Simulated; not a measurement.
# SrN2C, PBE: a self-consistent calculation at fixed positions

Program: an electronic-structure code (development build), plane waves with its own PAW datasets. The cell matches entry 2204347 of the Crystallography Open Database, at 1.039 times its volume per atom.

## Input

Lengths are in Å, energies in eV and positions fractional. Keys for the starting density, mixing and convergence are left out.

```yaml
crystal:
  lattice:
    - [2.012125, 3.4851, 0.0]
    - [-2.012125, 3.4851, 0.0]
    - [-2.012125, 1.161697, 5.073692]
  atoms:
    - { symbol: Sr, position: [0.5, 0.0, 0.5001] }
    - { symbol: "N", position: [0.082, 0.836, 0.246] }
    - { symbol: "N", position: [0.918, 0.164, 0.754] }
    - { symbol: C, position: [0.0, 0.0, 0.0] }
kpoints:
  mp_grid: { grid: [5, 6, 4], shift: [0.5, 0.0, 0.5] }
magnetization:
  spin_polarized: false
scf:
  occupations: { method: cold, width: 0.0234 }
  lower_state_search: "off"
hamiltonian:
  pseudopotentials: { kind: paw }
  xc: pbe
basis:
  ecutwfc: 420
```

## Result

- Free energy: -4566.5549 eV per cell, -1141.6387 eV per atom (its zero depends on the PAW datasets)
- Energy extrapolated to zero smearing: -4566.5549 eV per cell
- Valence electrons: 24
- k-points at the start of the run: 60
- Spin: not polarised

Electrons near each atom are the smooth valence density's integral over a sphere (radii in Å: Sr 1.40, N 1.02, C 1.06). The spheres may overlap, only waves up to 11 Å⁻¹ are summed, and the values aren't ionic charges.

| Atom | Electrons |
|---|---|
| Sr 1 | 8.04 |
| N 2 | 5.29 |
| N 3 | 5.29 |
| C 4 | 5.12 |

Long-wave Fourier components of the smooth valence density, as the integral over the cell of the density times exp(-iG·r), in electrons:

| h k l | d, Å | Re | Im |
|---|---|---|---|
| 0 0 1 | 5.074 | -3.91 | 0.00 |
| 0 1 1 | 3.397 | 3.79 | 0.00 |
| 1 0 0 | 3.397 | 3.79 | 0.00 |
| 1 1 0 | 3.397 | 3.79 | 0.00 |
| 0 1 0 | 3.169 | 11.0 | 0.00 |
| 1 1 1 | 3.169 | 11.0 | 0.00 |
| 1 0 -1 | 3.169 | 11.0 | 0.00 |
| 1 0 1 | 2.570 | 2.70 | 0.00 |
| 1 1 -1 | 2.570 | 2.70 | 0.00 |
| 0 1 2 | 2.570 | 2.70 | 0.00 |
| 0 0 2 | 2.537 | -0.53 | 0.00 |
| 0 1 -1 | 2.293 | -6.14 | 0.00 |
| 1 0 -2 | 2.293 | -6.14 | 0.00 |
| 1 1 2 | 2.293 | -6.14 | 0.00 |

This state isn't known to be the ground state.
